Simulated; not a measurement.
# LiRhF5, r2SCAN with spin-orbit coupling: a self-consistent calculation at fixed positions

Program: an electronic-structure code (development build), plane waves with its own PAW datasets. The cell is a crystal's, with a point defect. It was generated, and needn't be a real material.

## Input

Lengths are in Å, energies in eV and positions fractional. Keys for the starting density, mixing and convergence are left out.

```yaml
crystal:
  lattice:
    - [2.471797, 4.372775, 0.02616]
    - [-2.483827, 4.379721, 0.042181]
    - [-0.010414, -2.881976, 4.531656]
  atoms:
    - { symbol: Li, position: [0.494285, 0.524453, 0.494211] }
    - { symbol: Rh, position: [0.996719, 0.997422, 0.010377], spin: 1, spin_axis: [-0.00194, -0.53664, 0.84381] }
    - { symbol: F, position: [0.22659, 0.876463, 0.758383] }
    - { symbol: F, position: [0.640218, 0.245225, 0.77135] }
    - { symbol: F, position: [0.768786, 0.085593, 0.241219] }
    - { symbol: F, position: [0.344306, 0.779752, 0.22303] }
    - { symbol: F, position: [0.121623, 0.340344, 0.203191] }
kpoints:
  mp_grid: { grid: [5, 4, 4], shift: [0.0, 0.5, 0.0] }
magnetization:
  noncollinear: true
  spin_orbit: true
scf:
  occupations: { method: fermi_dirac }
hamiltonian:
  pseudopotentials: { kind: paw_fr }
  xc: r2scan
basis:
  ecutwfc: 500
```

## Result

- Free energy: -10660.3306 eV per cell, -1522.9044 eV per atom (its zero depends on the PAW datasets)
- Energy extrapolated to zero smearing: -10660.3247 eV per cell
- Valence electrons: 55
- k-points at the start of the run: 80
- Spin: spinor wavefunctions
- Total spin moment of the cell: about (0.0, -0.5, 0.8) μB

Electrons near each atom are the smooth valence density's integral over a sphere (radii in Å: Li 1.40, Rh 1.40, F 0.96). The spheres may overlap, only waves up to 11 Å⁻¹ are summed, and the values aren't ionic charges. The spin moments are the program's own, under a smooth weight round each atom that overlaps its neighbours', so an atom can show some of a neighbour's spin and they needn't add up to the total.

| Atom | Electrons | Spin moment (x, y, z), μB |
|---|---|---|
| Li 1 | 2.92 | 0.00, -0.01, 0.01 |
| Rh 2 | 17.76 | 0.00, -0.34, 0.53 |
| F 3 | 6.76 | 0.00, -0.06, 0.09 |
| F 4 | 6.76 | 0.00, -0.08, 0.12 |
| F 5 | 6.76 | 0.00, -0.07, 0.12 |
| F 6 | 6.88 | 0.00, -0.10, 0.16 |
| F 7 | 6.74 | 0.00, -0.01, 0.01 |

Long-wave Fourier components of the smooth valence density, as its integral over the cell times exp(-iG·r), in electrons:

| h k l | d, Å | Re | Im |
|---|---|---|---|
| 0 0 1 | 4.554 | 15.5 | -7.00 |
| 1 1 -1 | 4.149 | 11.8 | -6.33 |
| 0 1 0 | 4.132 | 18.5 | -3.77 |
| 1 0 0 | 4.110 | 9.17 | -4.50 |
| 1 1 0 | 3.711 | 25.4 | -0.31 |
| 1 0 -1 | 3.640 | 15.4 | 4.12 |
| 0 1 -1 | 3.628 | 13.7 | -1.99 |
| 0 1 1 | 2.696 | 10.7 | -0.56 |
| 1 0 1 | 2.679 | 10.1 | -5.32 |
| 1 1 -2 | 2.672 | 2.67 | -1.21 |
| 1 2 -1 | 2.517 | 0.73 | 3.95 |
| 2 1 -1 | 2.511 | -0.72 | -3.67 |
| 1 -1 0 | 2.478 | -1.82 | 4.58 |
| 1 1 1 | 2.334 | 5.78 | 4.91 |

This state isn't known to be the ground state.
